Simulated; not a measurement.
# PdEu2, PBE: a self-consistent calculation at fixed positions

Program: an electronic-structure code (development build), plane waves with its own PAW datasets. The system is an isolated atom, molecule or cluster in a periodic box.

## Input

Lengths are in Å, energies in eV and positions fractional. Keys for the starting density, mixing and convergence are left out.

```yaml
crystal:
  lattice:
    - [11.842045, 0.0, 0.0]
    - [0.0, 13.326276, 0.0]
    - [0.0, 0.0, 14.50903]
  atoms:
    - { symbol: Pd, position: [0.53376891, 0.553739689, 0.445297968], spin: 1 }
    - { symbol: Eu, position: [0.425511448, 0.378119571, 0.347295846], spin: 7 }
    - { symbol: Eu, position: [0.574488552, 0.621880429, 0.652704154], spin: 7 }
kpoints:
  mp_grid: { grid: [1, 1, 1], shift: [0.0, 0.0, 0.0] }
magnetization:
  spin_polarized: true
scf:
  occupations: { method: fermi_dirac }
hamiltonian:
  pseudopotentials: { kind: paw }
  xc: pbe
basis:
  ecutwfc: 420
```

## Result

- Free energy: -24501.5221 eV per cell, -8167.1740 eV per atom (its zero depends on the PAW datasets)
- Energy extrapolated to zero smearing: -24501.4971 eV per cell
- Valence electrons: 52
- k-points at the start of the run: 1
- Spin: collinear
- Total spin moment of the cell: about 14.1 μB

Electrons near each atom are the smooth valence density's integral over a sphere (radii in Å: Pd 1.40, Eu 1.40). The spheres may overlap, only waves up to 11 Å⁻¹ are summed, and the values aren't ionic charges. The spin moments are the program's own, from other spheres that don't overlap.

| Atom | Electrons | Spin moment, μB |
|---|---|---|
| Pd 1 | 17.05 | -0.09 |
| Eu 2 | 14.73 | 6.93 |
| Eu 3 | 14.71 | 6.95 |

Long-wave Fourier components of the smooth valence density, as its integral over the cell times exp(-iG·r), in electrons:

| h k l | d, Å | Re | Im |
|---|---|---|---|
| 0 0 1 | 14.509 | -35.6 | -6.05 |
| 0 1 0 | 13.326 | -40.2 | 5.95 |
| 1 0 0 | 11.842 | -45.9 | 3.75 |
| 0 1 1 | 9.815 | 12.8 | 0.10 |
| 0 1 -1 | 9.815 | 44.4 | -11.0 |
| 1 0 1 | 9.174 | 21.7 | 2.28 |
| 1 0 -1 | 9.174 | 42.1 | -9.16 |
| 1 1 0 | 8.852 | 25.0 | -9.08 |
| 1 -1 0 | 8.852 | 46.7 | 2.16 |
| 1 1 1 | 7.557 | 0.71 | 3.45 |
| 1 1 -1 | 7.557 | -39.5 | 13.2 |
| 1 -1 1 | 7.557 | -38.8 | -7.65 |
| 1 -1 -1 | 7.557 | -25.8 | 3.67 |
| 0 0 2 | 7.255 | 3.01 | 10.7 |

A later search on this cell and these settings reached a state 11 meV per atom lower, so the state above isn't the ground state.
